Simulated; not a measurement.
# W4TbZr, PBE: a self-consistent calculation at fixed positions

Program: an electronic-structure code (development build), plane waves with its own PAW datasets. The cell is a crystal's, with a point defect. It was generated, and needn't be a real material.

## Input

Lengths are in Å, energies in eV and positions fractional. Keys for the starting density, mixing and convergence are left out.

```yaml
crystal:
  lattice:
    - [0.010294, 3.987893, 4.022856]
    - [3.891429, 0.104181, 3.92897]
    - [4.025808, 4.028386, -0.030199]
  atoms:
    - { symbol: W, position: [0.610813, 0.627755, 0.645205] }
    - { symbol: W, position: [0.117788, 0.68894, 0.572946] }
    - { symbol: W, position: [0.648597, 0.602681, 0.118362] }
    - { symbol: W, position: [0.630977, 0.082692, 0.631168] }
    - { symbol: Tb, position: [0.971809, 0.995439, 0.997734] }
    - { symbol: Zr, position: [0.245223, 0.238063, 0.280308] }
kpoints:
  mp_grid: { grid: [4, 4, 4], shift: [0.5, 0.0, 0.0] }
magnetization:
  spin_polarized: false
scf:
  occupations: { method: fermi_dirac }
  lower_state_search: "off"
hamiltonian:
  pseudopotentials: { kind: paw }
  xc: pbe
basis:
  ecutwfc: 420
```

## Result

- Free energy: -55659.6808 eV per cell, -9276.6135 eV per atom (its zero depends on the PAW datasets)
- Energy extrapolated to zero smearing: -55659.2024 eV per cell
- Valence electrons: 87
- k-points at the start of the run: 32
- Spin: not polarised

Electrons near each atom are the smooth valence density's integral over a sphere (radii in Å: W 1.40, Tb 1.40, Zr 1.40). The spheres may overlap, only waves up to 11 Å⁻¹ are summed, and the values aren't ionic charges.

| Atom | Electrons |
|---|---|
| W 1 | 12.45 |
| W 2 | 12.50 |
| W 3 | 12.38 |
| W 4 | 12.62 |
| Tb 5 | 16.95 |
| Zr 6 | 9.89 |

Long-wave Fourier components of the smooth valence density, as its integral over the cell times exp(-iG·r), in electrons:

| h k l | d, Å | Re | Im |
|---|---|---|---|
| 0 0 1 | 4.659 | -1.90 | 5.29 |
| 1 1 1 | 4.612 | 2.55 | -4.68 |
| 1 0 0 | 4.595 | 1.39 | 9.79 |
| 0 1 0 | 4.452 | 5.22 | 10.1 |
| 1 1 0 | 3.989 | 7.75 | 1.22 |
| 1 0 1 | 3.954 | 2.47 | 3.21 |
| 0 1 1 | 3.950 | 0.23 | 1.22 |
| 1 0 -1 | 2.852 | 16.6 | 7.65 |
| 1 1 2 | 2.848 | 15.9 | 4.86 |
| 2 1 1 | 2.832 | 15.6 | 3.94 |
| 0 1 -1 | 2.785 | 14.7 | -4.87 |
| 1 2 1 | 2.763 | 15.8 | -1.47 |
| 1 -1 0 | 2.744 | 16.6 | -0.58 |
| 0 1 2 | 2.426 | 18.4 | 12.1 |

This state isn't known to be the ground state.
